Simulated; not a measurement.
# IPdSn3, a composed functional: a self-consistent calculation at fixed positions

Program: an electronic-structure code (development build), plane waves with its own PAW datasets. The cell is a known structure type with other elements put in, then strained and with its atoms displaced. It was generated, and needn't be a real material.

## Input

Lengths are in Å, energies in eV and positions fractional. Keys for the starting density, mixing and convergence are left out.

```yaml
crystal:
  lattice:
    - [0.134343, 4.932262, 0.048682]
    - [4.958766, 0.134343, 0.020907]
    - [2.522046, 2.476236, -5.679874]
  atoms:
    - { symbol: I, position: [0.977163, 0.086045, 0.994538] }
    - { symbol: Pd, position: [0.641009, 0.613969, 0.681225] }
    - { symbol: Sn, position: [0.714536, 0.220964, 0.516332] }
    - { symbol: Sn, position: [0.245024, 0.72744, 0.493735] }
    - { symbol: Sn, position: [0.439175, 0.410235, 0.143506] }
kpoints:
  mp_grid: { grid: [4, 4, 3], shift: [0.0, 0.5, 0.5] }
magnetization:
  spin_polarized: false
scf:
  occupations: { method: methfessel_paxton, width: 0.1409 }
  lower_state_search: "off"
hamiltonian:
  pseudopotentials: { kind: paw }
  xc:
    exchange: { pbe: { weight: 1.0, kappa: 1.02, mu: 0.1091 } }
    correlation: lyp
basis:
  ecutwfc: 420
```

## Result

- Free energy: -32062.1970 eV per cell, -6412.4394 eV per atom (its zero depends on the PAW datasets)
- Energy extrapolated to zero smearing: -32062.1972 eV per cell
- Valence electrons: 77
- k-points at the start of the run: 24
- Spin: not polarised

Electrons near each atom are the smooth valence density's integral over a sphere (radii in Å: I 1.40, Pd 1.40, Sn 1.40). The spheres may overlap, only waves up to 11 Å⁻¹ are summed, and the values aren't ionic charges.

| Atom | Electrons |
|---|---|
| I 1 | 15.05 |
| Pd 2 | 17.43 |
| Sn 3 | 12.21 |
| Sn 4 | 12.18 |
| Sn 5 | 12.17 |

Long-wave Fourier components of the smooth valence density, as its integral over the cell times exp(-iG·r), in electrons:

| h k l | d, Å | Re | Im |
|---|---|---|---|
| 0 0 1 | 5.714 | -8.28 | 6.44 |
| 0 1 0 | 4.557 | -8.36 | -2.73 |
| 1 0 0 | 4.556 | -8.17 | 9.09 |
| 0 1 1 | 4.532 | -1.54 | -16.9 |
| 1 0 1 | 4.492 | -2.16 | -5.58 |
| 1 1 1 | 3.591 | 14.3 | -3.27 |
| 1 -1 0 | 3.402 | 12.3 | 3.95 |
| 1 1 0 | 3.068 | 29.7 | -4.44 |
| 1 0 -1 | 3.042 | 22.0 | -3.40 |
| 0 1 -1 | 3.031 | 17.0 | -9.12 |
| 1 1 2 | 3.014 | 22.1 | 2.05 |
| 0 1 2 | 3.008 | 16.0 | 4.61 |
| 1 0 2 | 2.985 | 21.0 | 9.91 |
| 1 -1 -1 | 2.934 | 23.2 | 1.82 |

This state isn't known to be the ground state.
